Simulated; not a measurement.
# In, BLYP: a self-consistent calculation at fixed positions

Program: an electronic-structure code (development build), plane waves with its own PAW datasets. The cell matches entry 1538014 of the Crystallography Open Database, at 1.006 times its volume per atom.

## Input

Lengths are in Å, energies in eV and positions fractional. Keys for the starting density, mixing and convergence are left out.

```yaml
crystal:
  lattice:
    - [-1.6304656, 1.6304656, 2.48222379]
    - [1.6304656, -1.6304656, 2.48222379]
    - [1.6304656, 1.6304656, -2.48222379]
  atoms:
    - { symbol: In, position: [0.0, 0.0, 0.0] }
kpoints:
  mp_grid: { grid: [7, 7, 8], shift: [0.5, 0.5, 0.0] }
magnetization:
  spin_polarized: false
scf:
  occupations: { method: fermi_dirac }
  lower_state_search: "off"
hamiltonian:
  pseudopotentials: { kind: paw }
  xc: blyp
basis:
  ecutwfc: 420
```

## Result

- Free energy: -5613.7396 eV per cell, -5613.7396 eV per atom (its zero depends on the PAW datasets)
- Energy extrapolated to zero smearing: -5613.7319 eV per cell
- Valence electrons: 13
- k-points at the start of the run: 116
- Spin: not polarised

Electrons near each atom are the smooth valence density's integral over a sphere (radii in Å: In 1.40). The spheres may overlap, only waves up to 11 Å⁻¹ are summed, and the values aren't ionic charges.

| Atom | Electrons |
|---|---|
| In 1 | 11.43 |

Long-wave Fourier components of the smooth valence density, as its integral over the cell times exp(-iG·r), in electrons:

| h k l | d, Å | Re | Im |
|---|---|---|---|
| 0 1 0 | 2.725 | 6.90 | 0.00 |
| 0 1 -1 | 2.725 | 6.90 | 0.00 |
| 1 0 0 | 2.725 | 6.90 | 0.00 |
| 1 0 -1 | 2.725 | 6.90 | 0.00 |
| 1 1 -1 | 2.482 | 6.25 | 0.00 |
| 0 0 1 | 2.306 | 5.71 | 0.00 |
| 1 -1 0 | 2.306 | 5.71 | 0.00 |
| 0 2 -1 | 1.689 | 3.59 | 0.00 |
| 1 1 0 | 1.689 | 3.58 | 0.00 |
| 1 1 -2 | 1.689 | 3.58 | 0.00 |
| 2 0 -1 | 1.689 | 3.59 | 0.00 |
| 1 -1 1 | 1.631 | 3.36 | 0.00 |
| 1 -1 -1 | 1.631 | 3.36 | 0.00 |
| 1 2 -2 | 1.476 | 2.70 | 0.00 |

This state isn't known to be the ground state.
